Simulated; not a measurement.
# B2I2O2, PBEsol: a self-consistent calculation at fixed positions

Program: an electronic-structure code (development build), plane waves with its own PAW datasets. The cell is a known structure type with other elements put in, then strained and with its atoms displaced. It was generated, and needn't be a real material.

## Input

Lengths are in Å, energies in eV and positions fractional. Keys for the starting density, mixing and convergence are left out.

```yaml
crystal:
  lattice:
    - [3.430142, -0.0004, -0.000537]
    - [-0.0004, 3.419192, -0.004301]
    - [-0.001278, -0.010242, 8.16157]
  atoms:
    - { symbol: B, position: [0.744598, 0.725994, 0.38286] }
    - { symbol: B, position: [0.279699, 0.253559, 0.618547] }
    - { symbol: I, position: [0.246204, 0.264528, 0.17277] }
    - { symbol: I, position: [0.779099, 0.741082, 0.830406] }
    - { symbol: O, position: [0.736401, 0.250677, 0.514874] }
    - { symbol: O, position: [0.227794, 0.775092, 0.487708] }
kpoints:
  mp_grid: { grid: [5, 5, 3], shift: [0.0, 0.5, 0.0] }
magnetization:
  spin_polarized: false
scf:
  occupations: { method: fermi_dirac }
  lower_state_search: "off"
hamiltonian:
  pseudopotentials: { kind: paw }
  xc: pbesol
basis:
  ecutwfc: 420
```

## Result

- Free energy: -16283.3625 eV per cell, -2713.8938 eV per atom (its zero depends on the PAW datasets)
- Energy extrapolated to zero smearing: -16283.3132 eV per cell
- Valence electrons: 52
- k-points at the start of the run: 38
- Spin: not polarised

Electrons near each atom are the smooth valence density's integral over a sphere (radii in Å: B 1.15, I 1.40, O 0.95). The spheres may overlap, only waves up to 11 Å⁻¹ are summed, and the values aren't ionic charges.

| Atom | Electrons |
|---|---|
| B 1 | 2.13 |
| B 2 | 2.18 |
| I 3 | 14.96 |
| I 4 | 14.95 |
| O 5 | 5.52 |
| O 6 | 5.50 |

Long-wave Fourier components of the smooth valence density, as its integral over the cell times exp(-iG·r), in electrons:

| h k l | d, Å | Re | Im |
|---|---|---|---|
| 0 0 1 | 8.162 | -0.46 | -0.04 |
| 0 0 2 | 4.081 | -3.42 | 0.11 |
| 1 0 0 | 3.430 | 2.25 | -0.13 |
| 0 1 0 | 3.419 | -1.17 | -0.05 |
| 1 0 -1 | 3.163 | 18.5 | -1.20 |
| 1 0 1 | 3.162 | -16.5 | 1.31 |
| 0 1 -1 | 3.156 | 14.7 | -0.12 |
| 0 1 1 | 3.151 | -17.2 | 0.63 |
| 0 0 3 | 2.720 | -25.0 | 0.73 |
| 1 0 -2 | 2.626 | 14.2 | -1.05 |
| 1 0 2 | 2.625 | -15.8 | 1.84 |
| 0 1 -2 | 2.624 | 19.0 | 0.01 |
| 0 1 2 | 2.618 | -16.4 | 0.52 |
| 1 -1 0 | 2.422 | 10.2 | -2.61 |

This state isn't known to be the ground state.
